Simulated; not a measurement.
# PrGe, PBE: a self-consistent calculation at fixed positions

Program: an electronic-structure code (development build), plane waves with its own PAW datasets. The cell is a known structure type with other elements put in, then strained and with its atoms displaced. It was generated, and needn't be a real material.

## Input

Lengths are in Å, energies in eV and positions fractional. Keys for the starting density, mixing and convergence are left out.

```yaml
crystal:
  lattice:
    - [-0.010238, 2.949296, 2.997199]
    - [2.952894, -0.002519, 2.989479]
    - [2.980322, 2.969004, -0.029947]
  atoms:
    - { symbol: Pr, position: [0.47102, 0.524447, 0.395431] }
    - { symbol: Ge, position: [0.001093, 0.063596, 0.029732] }
kpoints:
  mp_grid: { grid: [5, 5, 5], shift: [0.5, 0.5, 0.0] }
magnetization:
  spin_polarized: false
scf:
  occupations: { method: fermi_dirac }
  lower_state_search: "off"
hamiltonian:
  pseudopotentials: { kind: paw }
  xc: pbe
basis:
  ecutwfc: 420
```

## Result

- Free energy: -11229.1630 eV per cell, -5614.5815 eV per atom (its zero depends on the PAW datasets)
- Energy extrapolated to zero smearing: -11228.9958 eV per cell
- Valence electrons: 27
- k-points at the start of the run: 63
- Spin: not polarised

Electrons near each atom are the smooth valence density's integral over a sphere (radii in Å: Pr 1.40, Ge 1.40). The spheres may overlap, only waves up to 11 Å⁻¹ are summed, and the values aren't ionic charges.

| Atom | Electrons |
|---|---|
| Pr 1 | 10.59 |
| Ge 2 | 13.31 |

Long-wave Fourier components of the smooth valence density, as the integral over the cell of the density times exp(-iG·r), in electrons:

| h k l | d, Å | Re | Im |
|---|---|---|---|
| 0 0 1 | 3.470 | 5.06 | -6.10 |
| 1 0 0 | 3.440 | 3.94 | -1.27 |
| 0 1 0 | 3.428 | 3.09 | -3.05 |
| 1 1 1 | 3.425 | 3.59 | -10.1 |
| 1 1 0 | 3.008 | 14.5 | -3.72 |
| 0 1 1 | 2.971 | 12.8 | -2.77 |
| 1 0 1 | 2.960 | 13.1 | 2.11 |
| 1 0 -1 | 2.127 | 10.0 | 0.06 |
| 0 1 -1 | 2.118 | 9.35 | -3.64 |
| 1 1 2 | 2.103 | 5.94 | -2.59 |
| 2 1 1 | 2.102 | 8.01 | -2.13 |
| 1 2 1 | 2.101 | 6.50 | -4.89 |
| 1 -1 0 | 2.091 | 9.45 | 3.75 |
| 1 1 -1 | 1.820 | 5.15 | -0.34 |

This state isn't known to be the ground state. Spin polarisation was switched off, and a magnetic state may lie much lower.
